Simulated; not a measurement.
# SYO4Bi2, r2SCAN: a self-consistent calculation at fixed positions

Program: an electronic-structure code (development build), plane waves with its own PAW datasets. The cell is a known structure type with other elements put in, at an estimated volume. It was generated, and needn't be a real material.

## Input

Lengths are in Å, energies in eV and positions fractional. Keys for the starting density, mixing and convergence are left out.

```yaml
crystal:
  lattice:
    - [3.756587, 0.0, 0.0]
    - [0.0, 3.756587, 0.0]
    - [0.0, 0.0, 8.880618]
  atoms:
    - { symbol: S, position: [0.0, 0.0, 0.5] }
    - { symbol: "Y", position: [0.0, 0.0, 0.0] }
    - { symbol: O, position: [0.5, 0.0, 0.85] }
    - { symbol: O, position: [0.0, 0.5, 0.85] }
    - { symbol: O, position: [0.5, 0.0, 0.15] }
    - { symbol: O, position: [0.0, 0.5, 0.15] }
    - { symbol: Bi, position: [0.5, 0.5, 0.728] }
    - { symbol: Bi, position: [0.5, 0.5, 0.272] }
kpoints:
  mp_grid: { grid: [5, 5, 2], shift: [0.0, 0.0, 0.5] }
magnetization:
  spin_polarized: false
scf:
  occupations: { method: fermi_dirac }
  lower_state_search: "off"
hamiltonian:
  pseudopotentials: { kind: paw }
  xc: r2scan
basis:
  ecutwfc: 500
```

## Result

- Free energy: -31866.3657 eV per cell, -3983.2957 eV per atom (its zero depends on the PAW datasets)
- Energy extrapolated to zero smearing: -31866.3128 eV per cell
- Valence electrons: 71
- k-points at the start of the run: 6
- Spin: not polarised

Electrons near each atom are the smooth valence density's integral over a sphere (radii in Å: S 1.32, Y 1.40, O 0.95, Bi 1.40). The spheres may overlap, only waves up to 11 Å⁻¹ are summed, and the values aren't ionic charges.

| Atom | Electrons |
|---|---|
| S 1 | 5.08 |
| Y 2 | 9.10 |
| O 3 | 5.81 |
| O 4 | 5.81 |
| O 5 | 5.81 |
| O 6 | 5.81 |
| Bi 7 | 12.83 |
| Bi 8 | 12.83 |

Long-wave Fourier components of the smooth valence density, as its integral over the cell times exp(-iG·r), in electrons:

| h k l | d, Å | Re | Im |
|---|---|---|---|
| 0 0 1 | 8.881 | 14.3 | 0.00 |
| 0 0 2 | 4.440 | -15.5 | 0.00 |
| 0 1 0 | 3.757 | -8.81 | 0.00 |
| 1 0 0 | 3.757 | -8.81 | 0.00 |
| 0 1 1 | 3.460 | 5.48 | 0.00 |
| 0 1 -1 | 3.460 | 5.48 | 0.00 |
| 1 0 1 | 3.460 | 5.48 | 0.00 |
| 1 0 -1 | 3.460 | 5.48 | 0.00 |
| 0 0 3 | 2.960 | -8.12 | 0.00 |
| 0 1 2 | 2.868 | 21.8 | 0.00 |
| 0 1 -2 | 2.868 | 21.8 | 0.00 |
| 1 0 2 | 2.868 | 21.8 | 0.00 |
| 1 0 -2 | 2.868 | 21.8 | 0.00 |
| 1 1 0 | 2.656 | 3.55 | 0.00 |

This state isn't known to be the ground state.
